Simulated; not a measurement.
# ScCd, r2SCAN with spin-orbit coupling: a self-consistent calculation at fixed positions

Program: an electronic-structure code (development build), plane waves with its own PAW datasets. The cell is a known structure type with other elements put in, at an estimated volume. It was generated, and needn't be a real material.

## Input

Lengths are in Å, energies in eV and positions fractional. Keys for the starting density, mixing and convergence are left out.

```yaml
crystal:
  lattice:
    - [3.458338, 0.0, 0.0]
    - [0.0, 3.458338, 0.0]
    - [0.0, 0.0, 3.458338]
  atoms:
    - { symbol: Sc, position: [0.5, 0.5, 0.5] }
    - { symbol: Cd, position: [0.0, 0.0, 0.0] }
kpoints:
  mp_grid: { grid: [5, 5, 5], shift: [0.0, 0.0, 0.0] }
magnetization:
  noncollinear: true
  spin_orbit: true
scf:
  occupations: { method: gaussian, width: 0.0152 }
hamiltonian:
  pseudopotentials: { kind: paw_fr }
  xc: r2scan
basis:
  ecutwfc: 500
```

## Result

- Free energy: -10400.6493 eV per cell, -5200.3246 eV per atom (its zero depends on the PAW datasets)
- Energy extrapolated to zero smearing: -10400.6492 eV per cell
- Valence electrons: 31
- k-points at the start of the run: 10
- Spin: spinor wavefunctions, with every site's spin moment under 0.01 μB

Electrons near each atom are the smooth valence density's integral over a sphere (radii in Å: Sc 1.40, Cd 1.40). The spheres may overlap, only waves up to 11 Å⁻¹ are summed, and the values aren't ionic charges.

| Atom | Electrons |
|---|---|
| Sc 1 | 9.45 |
| Cd 2 | 18.95 |

Long-wave Fourier components of the smooth valence density, as its integral over the cell times exp(-iG·r), in electrons:

| h k l | d, Å | Re | Im |
|---|---|---|---|
| 0 0 1 | 3.458 | 7.72 | 0.00 |
| 0 1 0 | 3.458 | 7.72 | 0.00 |
| 1 0 0 | 3.458 | 7.72 | 0.00 |
| 0 1 1 | 2.445 | 16.5 | 0.00 |
| 0 1 -1 | 2.445 | 16.5 | 0.00 |
| 1 0 1 | 2.445 | 16.5 | 0.00 |
| 1 0 -1 | 2.445 | 16.5 | 0.00 |
| 1 1 0 | 2.445 | 16.5 | 0.00 |
| 1 -1 0 | 2.445 | 16.5 | 0.00 |
| 1 1 1 | 1.997 | 5.03 | 0.00 |
| 1 1 -1 | 1.997 | 5.03 | 0.00 |
| 1 -1 1 | 1.997 | 5.03 | 0.00 |
| 1 -1 -1 | 1.997 | 5.03 | 0.00 |
| 0 0 2 | 1.729 | 10.8 | 0.00 |

This state isn't known to be the ground state.
